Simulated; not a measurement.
# SbNCa3, a composed functional: a self-consistent calculation at fixed positions

Program: an electronic-structure code (development build), plane waves with its own PAW datasets. The cell is strained, with displaced atoms. It was generated, and needn't be a real material.

## Input

Lengths are in Å, energies in eV and positions fractional. Keys for the starting density, mixing and convergence are left out.

```yaml
crystal:
  lattice:
    - [4.899871, 0.089417, -0.109477]
    - [0.089417, 4.787018, -0.001603]
    - [-0.109477, -0.001603, 4.823967]
  atoms:
    - { symbol: Sb, position: [0.502244, 0.499884, 0.499377] }
    - { symbol: "N", position: [0.006634, 6.2e-05, 0.993559] }
    - { symbol: Ca, position: [0.005557, 0.492318, 0.49738] }
    - { symbol: Ca, position: [0.491684, 0.993911, 0.501861] }
    - { symbol: Ca, position: [0.509987, 0.498419, 0.000579] }
kpoints:
  mp_grid: { grid: [4, 4, 4], shift: [0.5, 0.0, 0.5] }
magnetization:
  spin_polarized: false
scf:
  occupations: { method: fermi_dirac }
  lower_state_search: "off"
hamiltonian:
  pseudopotentials: { kind: paw }
  xc: { exchange: { pbe: 0.28, rpbe: 0.72 }, correlation: pbesol }
basis:
  ecutwfc: 420
```

## Result

- Free energy: -12347.7315 eV per cell, -2469.5463 eV per atom (its zero depends on the PAW datasets)
- Energy extrapolated to zero smearing: -12347.7246 eV per cell
- Valence electrons: 50
- k-points at the start of the run: 32
- Spin: not polarised

Electrons near each atom are the smooth valence density's integral over a sphere (radii in Å: Sb 1.40, N 1.02, Ca 1.40). The spheres may overlap, only waves up to 11 Å⁻¹ are summed, and the values aren't ionic charges.

| Atom | Electrons |
|---|---|
| Sb 1 | 14.28 |
| N 2 | 4.30 |
| Ca 3 | 8.89 |
| Ca 4 | 8.99 |
| Ca 5 | 8.96 |

Long-wave Fourier components of the smooth valence density, as its integral over the cell times exp(-iG·r), in electrons:

| h k l | d, Å | Re | Im |
|---|---|---|---|
| 1 0 0 | 4.894 | -15.3 | -0.21 |
| 0 0 1 | 4.820 | -15.3 | 0.07 |
| 0 1 0 | 4.785 | -15.2 | -0.16 |
| 1 0 -1 | 3.514 | 7.90 | 0.59 |
| 1 1 0 | 3.486 | 7.87 | -1.29 |
| 0 1 1 | 3.397 | 7.67 | 0.39 |
| 0 1 -1 | 3.395 | 7.68 | -0.39 |
| 1 -1 0 | 3.360 | 7.62 | -0.32 |
| 1 0 1 | 3.359 | 7.64 | 0.66 |
| 1 1 -1 | 2.868 | 10.9 | 0.16 |
| 1 -1 -1 | 2.798 | 10.6 | -0.86 |
| 1 1 1 | 2.783 | 10.6 | 0.35 |
| 1 -1 1 | 2.717 | 10.4 | -0.65 |
| 2 0 0 | 2.447 | 23.8 | -0.83 |

This state isn't known to be the ground state.
